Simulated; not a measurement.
# Y2Ir4, PBEsol: a self-consistent calculation at fixed positions

Program: an electronic-structure code (development build), plane waves with its own PAW datasets. The cell matches entry 1523499 of the Crystallography Open Database, at 1.013 times its volume per atom.

## Input

Lengths are in Å, energies in eV and positions fractional. Keys for the starting density, mixing and convergence are left out.

```yaml
crystal:
  lattice:
    - [0.0, 3.77803468, 3.77803468]
    - [3.77803468, 0.0, 3.77803468]
    - [3.77803468, 3.77803468, 0.0]
  atoms:
    - { symbol: "Y", position: [0.0, 0.0, 0.0] }
    - { symbol: "Y", position: [0.25, 0.25, 0.25] }
    - { symbol: Ir, position: [0.625, 0.625, 0.625] }
    - { symbol: Ir, position: [0.125, 0.625, 0.625] }
    - { symbol: Ir, position: [0.625, 0.625, 0.125] }
    - { symbol: Ir, position: [0.625, 0.125, 0.625] }
kpoints:
  mp_grid: { grid: [4, 4, 4], shift: [0.0, 0.0, 0.0] }
magnetization:
  spin_polarized: false
scf:
  occupations: { method: fermi_dirac }
  lower_state_search: "off"
hamiltonian:
  pseudopotentials: { kind: paw }
  xc: pbesol
basis:
  ecutwfc: 420
```

## Result

- Free energy: -54791.0165 eV per cell, -9131.8361 eV per atom (its zero depends on the PAW datasets)
- Energy extrapolated to zero smearing: -54790.9472 eV per cell
- Valence electrons: 90
- k-points at the start of the run: 8
- Spin: not polarised

Electrons near each atom are the smooth valence density's integral over a sphere (radii in Å: Y 1.40, Ir 1.40). The spheres may overlap, only waves up to 11 Å⁻¹ are summed, and the values aren't ionic charges.

| Atom | Electrons |
|---|---|
| Y 1 | 8.96 |
| Y 2 | 8.96 |
| Ir 3 | 16.12 |
| Ir 4 | 16.12 |
| Ir 5 | 16.12 |
| Ir 6 | 16.12 |

Long-wave Fourier components of the smooth valence density, as its integral over the cell times exp(-iG·r), in electrons:

| h k l | d, Å | Re | Im |
|---|---|---|---|
| 0 1 0 | 4.362 | -11.0 | 11.0 |
| 1 0 0 | 4.362 | -11.0 | 11.0 |
| 0 0 1 | 4.362 | -11.0 | 11.0 |
| 1 1 1 | 4.362 | -11.0 | -11.0 |
| 1 -1 0 | 2.671 | 8.90 | 0.00 |
| 0 1 -1 | 2.671 | 8.90 | 0.00 |
| 1 0 -1 | 2.671 | 8.90 | 0.00 |
| 1 2 1 | 2.671 | 8.90 | 0.00 |
| 2 1 1 | 2.671 | 8.90 | 0.00 |
| 1 1 2 | 2.671 | 8.90 | 0.00 |
| 0 2 1 | 2.278 | 13.6 | 13.6 |
| 1 2 0 | 2.278 | 13.6 | 13.6 |
| 1 -1 1 | 2.278 | 13.6 | -13.6 |
| 1 -1 -1 | 2.278 | 13.6 | 13.6 |

This state isn't known to be the ground state.
